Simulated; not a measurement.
# Pt4V2, BLYP +U: a self-consistent calculation at fixed positions

Program: an electronic-structure code (development build), plane waves with its own PAW datasets. The cell matches entry 1538092 of the Crystallography Open Database, at 1.030 times its volume per atom.

## Input

Lengths are in Å, energies in eV and positions fractional. Keys for the starting density, mixing and convergence are left out.

```yaml
crystal:
  lattice:
    - [2.757317, 0.0, 3.838024]
    - [-2.757317, 0.0, 3.838024]
    - [1.378659, 4.203141, -1.919012]
  atoms:
    - { symbol: Pt, position: [0.0, 0.341, 0.682], spin: 0.0 }
    - { symbol: Pt, position: [0.5, 0.841, 0.682], spin: 0.0 }
    - { symbol: Pt, position: [0.0, 0.659, 0.318], spin: 0.0 }
    - { symbol: Pt, position: [0.5, 0.159, 0.318], spin: 0.0 }
    - { symbol: V, position: [0.0, 0.0, 0.0], spin: 2.0 }
    - { symbol: V, position: [0.5, 0.5, 0.0], spin: -2.0 }
kpoints:
  mp_grid: { grid: [4, 5, 4], shift: [0.5, 0.5, 0.0] }
magnetization:
  spin_polarized: true
  magnetic_field: -121.83
scf:
  occupations: { method: fermi_dirac }
hamiltonian:
  pseudopotentials: { kind: paw }
  xc: blyp
  hubbard:
    projectors: all-electron-ortho-atomic
    sites: [{ species: V, l: d, u_eff: 5.07 }]
basis:
  ecutwfc: 420
```

## Result

- Free energy: -56028.7995 eV per cell, -9338.1332 eV per atom (its zero depends on the PAW datasets)
- Energy extrapolated to zero smearing: -56028.7465 eV per cell
- Valence electrons: 98
- k-points at the start of the run: 40 (the crystal's symmetry wasn't imposed)
- Spin: collinear
- Total spin moment of the cell: about 0.0 μB

Electrons near each atom are the smooth valence density's integral over a sphere (radii in Å: Pt 1.40, V 1.40). The spheres may overlap, only waves up to 11 Å⁻¹ are summed, and the values aren't ionic charges. The spin moments are the program's own, from other spheres that don't overlap.

| Atom | Electrons | Spin moment, μB |
|---|---|---|
| Pt 1 | 17.23 | -0.09 |
| Pt 2 | 17.23 | 0.08 |
| Pt 3 | 17.23 | -0.09 |
| Pt 4 | 17.23 | 0.08 |
| V 5 | 12.26 | 2.39 |
| V 6 | 12.26 | -2.39 |

Long-wave Fourier components of the smooth valence density, as its integral over the cell times exp(-iG·r), in electrons:

| h k l | d, Å | Re | Im |
|---|---|---|---|
| 0 0 1 | 4.203 | -2.53 | 0.00 |
| 1 1 -1 | 3.491 | -8.28 | 0.00 |
| 1 1 0 | 3.491 | -8.27 | 0.00 |
| 1 -1 1 | 2.620 | -5.51 | 0.00 |
| 1 -1 0 | 2.620 | -5.49 | 0.00 |
| 1 1 1 | 2.263 | 43.9 | 0.00 |
| 1 1 -2 | 2.263 | 44.0 | 0.00 |
| 0 2 -1 | 2.239 | 43.6 | 0.00 |
| 2 0 0 | 2.239 | 43.7 | 0.00 |
| 0 0 2 | 2.102 | -6.14 | 0.00 |
| 0 2 -2 | 1.976 | 0.97 | 0.00 |
| 2 0 1 | 1.976 | 0.99 | 0.00 |
| 0 2 0 | 1.976 | 0.99 | 0.00 |
| 2 0 -1 | 1.976 | 1.04 | 0.00 |

This state isn't known to be the ground state.
